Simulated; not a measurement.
# La4Bi4F, r2SCAN: a self-consistent calculation at fixed positions

Program: an electronic-structure code (development build), plane waves with its own PAW datasets. The cell is a crystal's, with a point defect. It was generated, and needn't be a real material.

## Input

Lengths are in Å, energies in eV and positions fractional. Keys for the starting density, mixing and convergence are left out.

```yaml
crystal:
  lattice:
    - [-3.43104, 3.419584, 6.834154]
    - [3.42515, -3.446477, 6.844656]
    - [3.42104, 3.425975, -0.008196]
  atoms:
    - { symbol: La, position: [0.001243, 0.995416, 0.98909] }
    - { symbol: La, position: [0.001296, 0.502451, 0.489568] }
    - { symbol: La, position: [0.497075, 0.991999, 0.500707] }
    - { symbol: La, position: [0.500128, 0.498946, 0.004975] }
    - { symbol: Bi, position: [0.242002, 0.260756, 0.979449] }
    - { symbol: Bi, position: [0.242378, 0.748935, 0.49818] }
    - { symbol: Bi, position: [0.744862, 0.262581, 0.494176] }
    - { symbol: Bi, position: [0.755386, 0.741831, 0.987235] }
    - { symbol: F, position: [0.849979, 0.947501, 0.529226] }
kpoints:
  mp_grid: { grid: [3, 3, 4], shift: [0.5, 0.0, 0.0] }
magnetization:
  spin_polarized: false
scf:
  occupations: { method: fermi_dirac, width: 0.0191 }
  lower_state_search: "off"
hamiltonian:
  pseudopotentials: { kind: paw }
  xc: r2scan
total_charge: -2
basis:
  ecutwfc: 500
```

## Result

- Free energy: -75503.9910 eV per cell, -8389.3323 eV per atom (its zero depends on the PAW datasets)
- Energy extrapolated to zero smearing: -75503.9883 eV per cell
- Valence electrons: 113
- k-points at the start of the run: 19
- Spin: not polarised

Electrons near each atom are the smooth valence density's integral over a sphere (radii in Å: La 1.40, Bi 1.40, F 0.96). The spheres may overlap, only waves up to 11 Å⁻¹ are summed, and the values aren't ionic charges.

| Atom | Electrons |
|---|---|
| La 1 | 8.14 |
| La 2 | 8.19 |
| La 3 | 8.14 |
| La 4 | 8.17 |
| Bi 5 | 13.07 |
| Bi 6 | 13.10 |
| Bi 7 | 13.05 |
| Bi 8 | 13.09 |
| F 9 | 6.72 |

Long-wave Fourier components of the smooth valence density, as its integral over the cell times exp(-iG·r), in electrons:

| h k l | d, Å | Re | Im |
|---|---|---|---|
| 0 1 0 | 7.922 | 3.56 | 3.09 |
| 1 0 0 | 7.906 | 5.32 | 5.26 |
| 1 1 0 | 6.839 | 1.96 | 6.30 |
| 1 -1 0 | 4.851 | 5.26 | 2.10 |
| 0 0 1 | 4.841 | -6.46 | 2.86 |
| 0 1 -1 | 4.137 | -5.93 | -4.27 |
| 1 0 -1 | 4.130 | -2.75 | -5.69 |
| 1 2 0 | 4.130 | -0.54 | 5.55 |
| 1 0 1 | 4.127 | -2.99 | -3.77 |
| 0 1 1 | 4.125 | -6.18 | -0.22 |
| 2 1 0 | 4.123 | -3.04 | 5.77 |
| 0 2 0 | 3.961 | -12.8 | 6.41 |
| 1 1 -1 | 3.958 | -18.4 | -3.65 |
| 2 0 0 | 3.953 | -19.6 | 3.82 |

This state isn't known to be the ground state.
